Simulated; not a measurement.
# TbB2Co3, PBE: a self-consistent calculation at fixed positions

Program: an electronic-structure code (development build), plane waves with its own PAW datasets. The cell is strained, with displaced atoms. It was generated, and needn't be a real material.

## Input

Lengths are in Å, energies in eV and positions fractional. Keys for the starting density, mixing and convergence are left out.

```yaml
crystal:
  lattice:
    - [5.06018, -0.006047, -0.061199]
    - [-2.535327, 4.410175, 0.000424]
    - [-0.036491, -0.020776, 3.055052]
  atoms:
    - { symbol: Tb, position: [0.009366, 0.99608, 0.009439] }
    - { symbol: B, position: [0.329329, 0.661722, 0.999387] }
    - { symbol: B, position: [0.67531, 0.331816, 0.028784] }
    - { symbol: Co, position: [0.506306, 0.002711, 0.496526] }
    - { symbol: Co, position: [0.514244, 0.509955, 0.503517] }
    - { symbol: Co, position: [0.023427, 0.520184, 0.504088] }
kpoints:
  mp_grid: { grid: [4, 4, 6], shift: [0.5, 0.0, 0.5] }
magnetization:
  spin_polarized: false
scf:
  occupations: { method: fermi_dirac }
  lower_state_search: "off"
hamiltonian:
  pseudopotentials: { kind: paw }
  xc: pbe
basis:
  ecutwfc: 420
```

## Result

- Free energy: -25631.4875 eV per cell, -4271.9146 eV per atom (its zero depends on the PAW datasets)
- Energy extrapolated to zero smearing: -25631.0500 eV per cell
- Valence electrons: 76
- k-points at the start of the run: 48
- Spin: not polarised

Electrons near each atom are the smooth valence density's integral over a sphere (radii in Å: Tb 1.40, B 1.15, Co 1.39). The spheres may overlap, only waves up to 11 Å⁻¹ are summed, and the values aren't ionic charges.

| Atom | Electrons |
|---|---|
| Tb 1 | 16.96 |
| B 2 | 2.96 |
| B 3 | 2.88 |
| Co 4 | 17.19 |
| Co 5 | 17.17 |
| Co 6 | 17.30 |

Long-wave Fourier components of the smooth valence density, as its integral over the cell times exp(-iG·r), in electrons:

| h k l | d, Å | Re | Im |
|---|---|---|---|
| 0 1 0 | 4.407 | -1.93 | 2.85 |
| 1 -1 0 | 4.393 | -2.19 | -0.92 |
| 1 0 0 | 4.383 | -2.00 | -1.11 |
| 0 0 1 | 3.054 | -23.6 | -0.65 |
| 1 -2 0 | 2.543 | 0.38 | -0.34 |
| 1 0 -1 | 2.539 | 20.4 | -0.18 |
| 1 1 0 | 2.538 | 0.80 | 1.73 |
| 2 -1 0 | 2.530 | 0.58 | 1.04 |
| 0 1 -1 | 2.526 | 20.5 | -0.42 |
| 1 -1 -1 | 2.524 | 20.5 | -0.68 |
| 0 1 1 | 2.494 | 19.9 | -3.00 |
| 1 -1 1 | 2.491 | 19.9 | -1.22 |
| 1 0 1 | 2.474 | 20.4 | -0.58 |
| 0 2 0 | 2.203 | 38.5 | -3.86 |

This state isn't known to be the ground state.
